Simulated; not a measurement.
# Ru4Sr2, r2SCAN: a self-consistent calculation at fixed positions

Program: an electronic-structure code (development build), plane waves with its own PAW datasets. The cell is a known structure type with other elements put in, then strained and with its atoms displaced. It was generated, and needn't be a real material.

## Input

Lengths are in Å, energies in eV and positions fractional. Keys for the starting density, mixing and convergence are left out.

```yaml
crystal:
  lattice:
    - [0.008318, 3.895849, 3.894751]
    - [3.894849, 0.001389, 3.901681]
    - [3.886393, 3.894322, 0.009845]
  atoms:
    - { symbol: Ru, position: [0.641635, 0.637105, 0.587993] }
    - { symbol: Ru, position: [0.10974, 0.685761, 0.595453] }
    - { symbol: Ru, position: [0.627869, 0.633131, 0.093484] }
    - { symbol: Ru, position: [0.651591, 0.184532, 0.60226] }
    - { symbol: Sr, position: [0.033816, 0.988511, 0.040966] }
    - { symbol: Sr, position: [0.303909, 0.142471, 0.320338] }
kpoints:
  mp_grid: { grid: [4, 4, 4], shift: [0.0, 0.0, 0.5] }
magnetization:
  spin_polarized: false
scf:
  occupations: { method: fermi_dirac }
  lower_state_search: "off"
hamiltonian:
  pseudopotentials: { kind: paw }
  xc: r2scan
basis:
  ecutwfc: 500
```

## Result

- Free energy: -30669.1066 eV per cell, -5111.5178 eV per atom (its zero depends on the PAW datasets)
- Energy extrapolated to zero smearing: -30668.9422 eV per cell
- Valence electrons: 84
- k-points at the start of the run: 32
- Spin: not polarised

Electrons near each atom are the smooth valence density's integral over a sphere (radii in Å: Ru 1.40, Sr 1.40). The spheres may overlap, only waves up to 11 Å⁻¹ are summed, and the values aren't ionic charges.

| Atom | Electrons |
|---|---|
| Ru 1 | 15.22 |
| Ru 2 | 15.18 |
| Ru 3 | 15.09 |
| Ru 4 | 15.16 |
| Sr 5 | 8.27 |
| Sr 6 | 8.39 |

Long-wave Fourier components of the smooth valence density, as its integral over the cell times exp(-iG·r), in electrons:

| h k l | d, Å | Re | Im |
|---|---|---|---|
| 1 1 1 | 4.501 | -13.8 | -9.29 |
| 0 1 0 | 4.499 | -5.63 | 14.3 |
| 1 0 0 | 4.488 | -9.93 | 13.3 |
| 0 0 1 | 4.486 | -17.1 | 6.44 |
| 1 0 1 | 3.894 | -3.09 | 0.98 |
| 1 1 0 | 3.893 | 6.74 | -4.80 |
| 0 1 1 | 3.886 | 0.55 | -2.60 |
| 1 2 1 | 2.756 | 8.71 | 3.84 |
| 2 1 1 | 2.754 | 5.59 | -7.46 |
| 0 1 -1 | 2.752 | 5.25 | 4.23 |
| 1 -1 0 | 2.751 | 7.19 | -10.6 |
| 1 1 2 | 2.751 | 7.24 | -11.5 |
| 1 0 -1 | 2.745 | 7.40 | -2.33 |
| 2 2 1 | 2.351 | 4.30 | -19.8 |

This state isn't known to be the ground state.
